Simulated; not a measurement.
# Br2B2Zr2, a composed functional: a self-consistent calculation at fixed positions

Program: an electronic-structure code (development build), plane waves with its own PAW datasets. The cell is a known structure type with other elements put in, at an estimated volume. It was generated, and needn't be a real material.

## Input

Lengths are in Å, energies in eV and positions fractional. Keys for the starting density, mixing and convergence are left out.

```yaml
crystal:
  lattice:
    - [3.62358, 0.0, 0.0]
    - [0.0, 3.62358, 0.0]
    - [0.0, 0.0, 8.235874]
  atoms:
    - { symbol: Br, position: [0.0, 0.5, 0.622] }
    - { symbol: Br, position: [0.5, 0.0, 0.378] }
    - { symbol: B, position: [0.0, 0.0, 0.0] }
    - { symbol: B, position: [0.5, 0.5, 0.0] }
    - { symbol: Zr, position: [0.0, 0.5, 0.2725] }
    - { symbol: Zr, position: [0.5, 0.0, 0.7275] }
kpoints:
  mp_grid: { grid: [5, 5, 3], shift: [0.0, 0.0, 0.5] }
magnetization:
  spin_polarized: false
scf:
  occupations: { method: fermi_dirac }
  lower_state_search: "off"
hamiltonian:
  pseudopotentials: { kind: paw }
  xc: { exchange: { rpbe: 0.77, pbe: 0.23 }, correlation: vwn5 }
basis:
  ecutwfc: 420
```

## Result

- Free energy: -14443.2920 eV per cell, -2407.2153 eV per atom (its zero depends on the PAW datasets)
- Energy extrapolated to zero smearing: -14443.2416 eV per cell
- Valence electrons: 44
- k-points at the start of the run: 12
- Spin: not polarised

Electrons near each atom are the smooth valence density's integral over a sphere (radii in Å: Br 1.40, B 1.15, Zr 1.40). The spheres may overlap, only waves up to 11 Å⁻¹ are summed, and the values aren't ionic charges.

| Atom | Electrons |
|---|---|
| Br 1 | 6.44 |
| Br 2 | 6.44 |
| B 3 | 2.21 |
| B 4 | 2.21 |
| Zr 5 | 10.08 |
| Zr 6 | 10.08 |

Long-wave Fourier components of the smooth valence density, as its integral over the cell times exp(-iG·r), in electrons:

| h k l | d, Å | Re | Im |
|---|---|---|---|
| 0 0 1 | 8.236 | -6.30 | 0.00 |
| 0 0 2 | 4.118 | -11.0 | 0.00 |
| 0 1 1 | 3.317 | 0.00 | 8.47 |
| 0 1 -1 | 3.317 | 0.00 | -8.47 |
| 1 0 1 | 3.317 | 0.00 | -8.47 |
| 1 0 -1 | 3.317 | 0.00 | 8.47 |
| 0 0 3 | 2.745 | 9.52 | 0.00 |
| 0 1 2 | 2.720 | 0.00 | 1.76 |
| 0 1 -2 | 2.720 | 0.00 | -1.76 |
| 1 0 2 | 2.720 | 0.00 | -1.76 |
| 1 0 -2 | 2.720 | 0.00 | 1.76 |
| 1 1 0 | 2.562 | -11.9 | 0.00 |
| 1 -1 0 | 2.562 | -11.9 | 0.00 |
| 1 1 1 | 2.447 | 5.64 | 0.00 |

This state isn't known to be the ground state.
